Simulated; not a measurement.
# CoCrF6, r2SCAN +U: a self-consistent calculation at fixed positions

Program: an electronic-structure code (development build), plane waves with its own PAW datasets. The cell is a known structure type with other elements put in, at an estimated volume. It was generated, and needn't be a real material.

## Input

Lengths are in Å, energies in eV and positions fractional. Keys for the starting density, mixing and convergence are left out.

```yaml
crystal:
  lattice:
    - [0.0, 5.3947575, 0.0]
    - [5.3947575, 0.0, 0.0]
    - [2.69737924, 2.69737924, -4.11554526]
  atoms:
    - { symbol: Co, position: [0.0, 0.0, 0.0], spin: 3.0 }
    - { symbol: Cr, position: [0.5, 0.5, 0.0], spin: -3.0 }
    - { symbol: F, position: [0.244, 0.244, 0.0] }
    - { symbol: F, position: [0.244, 0.756, 0.0] }
    - { symbol: F, position: [0.756, 0.756, 0.0] }
    - { symbol: F, position: [0.756, 0.244, 0.0] }
    - { symbol: F, position: [0.216, 0.216, 0.568] }
    - { symbol: F, position: [0.784, 0.784, 0.432] }
kpoints:
  mp_grid: { grid: [4, 4, 5], shift: [0.5, 0.5, 0.0] }
magnetization:
  spin_polarized: true
scf:
  occupations: { method: fermi_dirac }
hamiltonian:
  pseudopotentials: { kind: paw }
  xc: r2scan
  hubbard:
    projectors: all-electron-ortho-atomic
    sites:
      - { species: Co, l: d, u: 5.2, j: 0.93 }
      - { species: Cr, l: d, u: 2.71, j: 0.73 }
basis:
  ecutwfc: 500
```

## Result

- Free energy: -13372.7984 eV per cell, -1671.5998 eV per atom (its zero depends on the PAW datasets)
- Energy extrapolated to zero smearing: -13372.7984 eV per cell
- Valence electrons: 73
- k-points at the start of the run: 40 (the crystal's symmetry wasn't imposed)
- Spin: collinear
- Total spin moment of the cell: about -3.0 μB

Electrons near each atom are the smooth valence density's integral over a sphere (radii in Å: Co 1.39, Cr 1.40, F 0.96). The spheres may overlap, only waves up to 11 Å⁻¹ are summed, and the values aren't ionic charges. The spin moments are the program's own, from other spheres that don't overlap.

| Atom | Electrons | Spin moment, μB |
|---|---|---|
| Co 1 | 17.98 | 0.01 |
| Cr 2 | 13.10 | -2.45 |
| F 3 | 6.78 | -0.02 |
| F 4 | 6.78 | -0.03 |
| F 5 | 6.78 | -0.02 |
| F 6 | 6.78 | -0.03 |
| F 7 | 6.76 | 0.00 |
| F 8 | 6.76 | 0.00 |

Long-wave Fourier components of the smooth valence density, as its integral over the cell times exp(-iG·r), in electrons:

| h k l | d, Å | Re | Im |
|---|---|---|---|
| 0 1 1 | 4.512 | 6.85 | 0.00 |
| 1 0 1 | 4.512 | 6.85 | 0.00 |
| 0 1 0 | 4.512 | 6.84 | 0.00 |
| 1 0 0 | 4.512 | 6.85 | 0.00 |
| 0 0 1 | 4.115 | 37.8 | 0.00 |
| 1 -1 0 | 3.815 | 35.8 | 0.00 |
| 1 1 1 | 3.815 | 35.8 | 0.00 |
| 1 1 2 | 2.798 | 10.8 | 0.00 |
| 1 -1 1 | 2.798 | 10.8 | 0.00 |
| 1 -1 -1 | 2.798 | 10.8 | 0.00 |
| 1 1 0 | 2.798 | 10.8 | 0.00 |
| 0 2 1 | 2.697 | 9.64 | 0.00 |
| 2 0 1 | 2.697 | 9.66 | 0.00 |
| 0 1 2 | 2.446 | -2.17 | 0.00 |

This state isn't known to be the ground state.
